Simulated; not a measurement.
# Ba2Ni2Cl4, r2SCAN: a self-consistent calculation at fixed positions

Program: an electronic-structure code (development build), plane waves with its own PAW datasets. The cell is a known structure type with other elements put in, at an estimated volume. It was generated, and needn't be a real material.

## Input

Lengths are in Å, energies in eV and positions fractional. Keys for the starting density, mixing and convergence are left out.

```yaml
crystal:
  lattice:
    - [4.789476, 0.0, 0.0]
    - [0.0, 9.366203, 0.0]
    - [0.036304, 0.0, 4.793155]
  atoms:
    - { symbol: Ba, position: [0.75, 0.1976, 0.25] }
    - { symbol: Ba, position: [0.25, 0.8024, 0.75] }
    - { symbol: Ni, position: [0.75, 0.5938, 0.25] }
    - { symbol: Ni, position: [0.25, 0.4062, 0.75] }
    - { symbol: Cl, position: [0.75, 0.849, 0.25] }
    - { symbol: Cl, position: [0.25, 0.151, 0.75] }
    - { symbol: Cl, position: [0.25, 0.5, 0.25] }
    - { symbol: Cl, position: [0.75, 0.5, 0.75] }
kpoints:
  mp_grid: { grid: [4, 2, 4], shift: [0.0, 0.5, 0.0] }
magnetization:
  spin_polarized: false
scf:
  occupations: { method: fermi_dirac }
  lower_state_search: "off"
hamiltonian:
  pseudopotentials: { kind: paw }
  xc: r2scan
basis:
  ecutwfc: 500
```

## Result

- Free energy: -27963.0685 eV per cell, -3495.3836 eV per atom (its zero depends on the PAW datasets)
- Energy extrapolated to zero smearing: -27962.9894 eV per cell
- Valence electrons: 84
- k-points at the start of the run: 10
- Spin: not polarised

Electrons near each atom are the smooth valence density's integral over a sphere (radii in Å: Ba 1.40, Ni 1.38, Cl 1.28). The spheres may overlap, only waves up to 11 Å⁻¹ are summed, and the values aren't ionic charges.

| Atom | Electrons |
|---|---|
| Ba 1 | 7.30 |
| Ba 2 | 7.30 |
| Ni 3 | 17.36 |
| Ni 4 | 17.36 |
| Cl 5 | 6.25 |
| Cl 6 | 6.25 |
| Cl 7 | 6.25 |
| Cl 8 | 6.25 |

Long-wave Fourier components of the smooth valence density, as its integral over the cell times exp(-iG·r), in electrons:

| h k l | d, Å | Re | Im |
|---|---|---|---|
| 0 1 0 | 9.366 | -29.0 | 0.00 |
| 0 2 0 | 4.683 | 9.95 | 0.00 |
| 0 1 1 | 4.267 | 15.1 | 0.00 |
| 0 1 -1 | 4.267 | -15.1 | 0.00 |
| 1 1 0 | 4.264 | -15.1 | 0.00 |
| 1 -1 0 | 4.264 | 15.1 | 0.00 |
| 1 0 1 | 3.401 | 37.3 | 0.00 |
| 1 0 -1 | 3.375 | -37.1 | 0.00 |
| 0 2 1 | 3.350 | -23.8 | 0.00 |
| 0 2 -1 | 3.350 | 23.8 | 0.00 |
| 1 2 0 | 3.348 | 23.8 | 0.00 |
| 1 -2 0 | 3.348 | -23.8 | 0.00 |
| 1 1 1 | 3.197 | -8.84 | 0.00 |
| 1 -1 1 | 3.197 | -8.84 | 0.00 |

This state isn't known to be the ground state.
